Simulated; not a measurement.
# Li2PbSiS4, HSE06: a self-consistent calculation at fixed positions

Program: an electronic-structure code (development build), plane waves with its own PAW datasets. The cell is strained, with displaced atoms. It was generated, and needn't be a real material.

## Input

Lengths are in Å, energies in eV and positions fractional. Keys for the starting density, mixing and convergence are left out.

```yaml
crystal:
  lattice:
    - [-3.104099, 3.032451, 3.815648]
    - [3.197372, -2.998403, 3.865135]
    - [3.236787, 3.131091, -3.787198]
  atoms:
    - { symbol: Li, position: [0.732878, 0.23977, 0.503796] }
    - { symbol: Li, position: [0.263006, 0.768783, 0.509381] }
    - { symbol: Pb, position: [0.523355, 0.536666, 0.053727] }
    - { symbol: Si, position: [0.981576, 0.974512, 0.999573] }
    - { symbol: S, position: [0.344419, 0.337414, 0.379746] }
    - { symbol: S, position: [0.62376, 0.99413, 0.970904] }
    - { symbol: S, position: [0.935368, 0.945265, 0.580062] }
    - { symbol: S, position: [0.016029, 0.651402, 0.949234] }
kpoints:
  mp_grid: { grid: [2, 2, 2], shift: [0, 0, 0] }
magnetization:
  spin_polarized: false
scf:
  occupations: { method: fermi_dirac }
hamiltonian:
  pseudopotentials: { kind: paw }
  xc: hse06
basis:
  ecutwfc: 420
```

## Result

The hybrid ran on the mesh above. Its free energy and density were then corrected to a 4×4×4 mesh, by adding the change that a PBE run showed between the two meshes.

- Free energy: -16572.5875 eV per cell, -2071.5734 eV per atom (its zero depends on the PAW datasets)
- Valence electrons: 48
- k-points at the start of the run: 8
- Spin: not polarised

Electrons near each atom are the smooth valence density's integral over a sphere (radii in Å: Li 1.40, Pb 1.40, Si 1.40, S 1.32). The spheres may overlap, only waves up to 11 Å⁻¹ are summed, and the values aren't ionic charges.

| Atom | Electrons |
|---|---|
| Li 1 | 3.10 |
| Li 2 | 2.95 |
| Pb 3 | 11.84 |
| Si 4 | 4.51 |
| S 5 | 5.43 |
| S 6 | 5.59 |
| S 7 | 5.46 |
| S 8 | 5.74 |

Long-wave Fourier components of the smooth valence density, as its integral over the cell times exp(-iG·r), in electrons:

| h k l | d, Å | Re | Im |
|---|---|---|---|
| 0 1 0 | 4.988 | -3.78 | 4.30 |
| 1 0 -1 | 4.872 | -4.57 | -2.41 |
| 1 0 0 | 4.824 | -5.70 | 2.54 |
| 0 1 -1 | 4.785 | -4.05 | 0.69 |
| 0 0 1 | 4.544 | 8.61 | -1.89 |
| 1 -1 0 | 4.357 | 10.3 | 0.53 |
| 1 1 -1 | 3.839 | 1.28 | -0.45 |
| 1 -1 -1 | 3.214 | 3.48 | 4.96 |
| 1 -1 1 | 3.080 | 4.23 | -3.54 |
| 1 1 0 | 2.967 | 8.98 | 5.97 |
| 1 1 -2 | 2.900 | 12.4 | 11.1 |
| 0 2 -1 | 2.896 | 10.9 | -7.58 |
| 2 0 -1 | 2.866 | 11.8 | -7.58 |
| 0 1 1 | 2.736 | -7.78 | 8.29 |

This state isn't known to be the ground state.
